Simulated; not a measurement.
# SeTh, r2SCAN50: a self-consistent calculation at fixed positions

Program: an electronic-structure code (development build), plane waves with its own PAW datasets. The cell is strained, with displaced atoms. It was generated, and needn't be a real material.

## Input

Lengths are in Å, energies in eV and positions fractional. Keys for the starting density, mixing and convergence are left out.

```yaml
crystal:
  lattice:
    - [0.046004, 2.892038, 2.892615]
    - [2.963292, 0.007296, 2.931322]
    - [2.971435, 2.938889, -0.000847]
  atoms:
    - { symbol: Se, position: [0.512958, 0.576909, 0.45304] }
    - { symbol: Th, position: [0.965379, 0.072845, 0.987279] }
kpoints:
  mp_grid: { grid: [4, 3, 3], shift: [0, 0, 0] }
magnetization:
  spin_polarized: false
scf:
  occupations: { method: fermi_dirac, width: 0.0212 }
hamiltonian:
  pseudopotentials: { kind: paw }
  xc: r2scan50
basis:
  ecutwfc: 500
```

## Result

The hybrid ran on the mesh above. Its free energy and density were then corrected to a 5×5×5 mesh, by adding the change that an r2SCAN run showed between the two meshes.

- Free energy: -18717.9853 eV per cell, -9358.9927 eV per atom (its zero depends on the PAW datasets)
- Valence electrons: 28
- k-points at the start of the run: 19
- Spin: not polarised

Electrons near each atom are the smooth valence density's integral over a sphere (radii in Å: Se 1.40, Th 1.40). The spheres may overlap, only waves up to 11 Å⁻¹ are summed, and the values aren't ionic charges.

| Atom | Electrons |
|---|---|
| Se 1 | 15.44 |
| Th 2 | 8.52 |

Long-wave Fourier components of the smooth valence density, as the integral over the cell of the density times exp(-iG·r), in electrons:

| h k l | d, Å | Re | Im |
|---|---|---|---|
| 0 0 1 | 3.396 | -6.54 | -3.07 |
| 1 1 1 | 3.394 | -6.69 | 2.39 |
| 0 1 0 | 3.384 | -6.19 | 3.39 |
| 1 0 0 | 3.324 | -7.17 | 1.94 |
| 0 1 1 | 2.944 | 13.8 | -3.33 |
| 1 1 0 | 2.912 | 12.4 | -6.51 |
| 1 0 1 | 2.911 | 13.7 | 3.27 |
| 1 1 2 | 2.090 | 9.39 | 0.11 |
| 1 2 1 | 2.084 | 6.92 | -6.27 |
| 0 1 -1 | 2.073 | 6.78 | -6.30 |
| 1 0 -1 | 2.057 | 8.61 | -2.82 |
| 1 -1 0 | 2.051 | 8.28 | 3.84 |
| 2 1 1 | 2.045 | 8.60 | -2.70 |
| 1 2 2 | 1.785 | -5.74 | 2.83 |

This state isn't known to be the ground state.
